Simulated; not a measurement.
# Sb8Ni8Mn8, PBE: a self-consistent calculation at fixed positions

Program: an electronic-structure code (development build), plane waves with its own PAW datasets. The cell is a crystal's, with a point defect. It was generated, and needn't be a real material.

## Input

Lengths are in Å, energies in eV and positions fractional. Keys for the starting density, mixing and convergence are left out.

```yaml
crystal:
  lattice:
    - [-0.115463, 5.883166, 5.611228]
    - [8.828815, -0.146414, 2.778833]
    - [5.937188, -0.015091, -5.7116]
  atoms:
    - { symbol: Sb, position: [0.044535, 0.976953, 0.065819] }
    - { symbol: Sb, position: [0.49142, 0.00269, 0.996543] }
    - { symbol: Sb, position: [0.023353, 0.00814, 0.463466] }
    - { symbol: Sb, position: [0.983295, 0.494919, 0.264122] }
    - { symbol: Sb, position: [0.543075, 0.95739, 0.547542] }
    - { symbol: Sb, position: [0.501614, 0.513811, 0.207881] }
    - { symbol: Sb, position: [0.015395, 0.452567, 0.756023] }
    - { symbol: Ni, position: [0.503545, 0.507992, 0.756346] }
    - { symbol: Ni, position: [0.504923, 0.233823, 0.131492] }
    - { symbol: Sb, position: [0.013865, 0.221023, 0.12521] }
    - { symbol: Ni, position: [0.516231, 0.250222, 0.656141] }
    - { symbol: Ni, position: [0.501611, 0.762529, 0.367631] }
    - { symbol: Ni, position: [0.98083, 0.240842, 0.565591] }
    - { symbol: Ni, position: [0.991654, 0.78196, 0.349847] }
    - { symbol: Ni, position: [0.500134, 0.777399, 0.859659] }
    - { symbol: Ni, position: [0.006561, 0.755991, 0.906639] }
    - { symbol: Mn, position: [0.253597, 0.13187, 0.059579] }
    - { symbol: Mn, position: [0.739159, 0.107602, 0.057078] }
    - { symbol: Mn, position: [0.246728, 0.110839, 0.527218] }
    - { symbol: Mn, position: [0.260104, 0.631099, 0.29915] }
    - { symbol: Mn, position: [0.727668, 0.137788, 0.553679] }
    - { symbol: Mn, position: [0.750292, 0.641375, 0.300987] }
    - { symbol: Mn, position: [0.234268, 0.627703, 0.810596] }
    - { symbol: Mn, position: [0.776881, 0.606255, 0.82976] }
kpoints:
  mp_grid: { grid: [3, 3, 4], shift: [0.5, 0.5, 0.0] }
magnetization:
  spin_polarized: false
scf:
  occupations: { method: fermi_dirac }
  lower_state_search: "off"
hamiltonian:
  pseudopotentials: { kind: paw }
  xc: pbe
basis:
  ecutwfc: 420
```

## Result

- Free energy: -129767.7401 eV per cell, -5406.9892 eV per atom (its zero depends on the PAW datasets)
- Energy extrapolated to zero smearing: -129767.0107 eV per cell
- Valence electrons: 384
- k-points at the start of the run: 19
- Spin: not polarised

Electrons near each atom are the smooth valence density's integral over a sphere (radii in Å: Sb 1.40, Ni 1.38, Mn 1.40). The spheres may overlap, only waves up to 11 Å⁻¹ are summed, and the values aren't ionic charges.

| Atom | Electrons |
|---|---|
| Sb 1 | 13.59 |
| Sb 2 | 13.42 |
| Sb 3 | 13.71 |
| Sb 4 | 13.38 |
| Sb 5 | 13.48 |
| Sb 6 | 13.39 |
| Sb 7 | 13.52 |
| Ni 8 | 17.30 |
| Ni 9 | 17.55 |
| Sb 10 | 13.83 |
| Ni 11 | 17.52 |
| Ni 12 | 17.59 |
| Ni 13 | 17.64 |
| Ni 14 | 17.78 |
| Ni 15 | 17.73 |
| Ni 16 | 17.61 |
| Mn 17 | 15.49 |
| Mn 18 | 15.32 |
| Mn 19 | 15.47 |
| Mn 20 | 14.77 |
| Mn 21 | 14.66 |
| Mn 22 | 15.08 |
| Mn 23 | 14.70 |
| Mn 24 | 14.83 |

Long-wave Fourier components of the smooth valence density, as its integral over the cell times exp(-iG·r), in electrons:

| h k l | d, Å | Re | Im |
|---|---|---|---|
| 0 1 1 | 7.082 | 2.44 | -5.90 |
| 1 0 -1 | 6.893 | -4.51 | 13.1 |
| 0 1 0 | 6.812 | 10.8 | 6.69 |
| 1 1 0 | 6.602 | 4.44 | -4.68 |
| 1 0 0 | 5.942 | -8.16 | 1.11 |
| 1 -1 -1 | 5.481 | 7.97 | -2.10 |
| 0 0 1 | 5.375 | 4.52 | -7.88 |
| 0 2 1 | 4.548 | -4.20 | -2.44 |
| 1 1 -1 | 4.389 | -3.26 | 19.0 |
| 1 -1 -2 | 4.116 | 0.56 | 4.54 |
| 1 2 0 | 4.060 | -1.10 | 0.35 |
| 1 1 1 | 3.977 | -6.13 | 11.5 |
| 2 0 -1 | 3.950 | -5.16 | -0.95 |
| 1 2 1 | 3.931 | 5.25 | 5.84 |

This state isn't known to be the ground state.
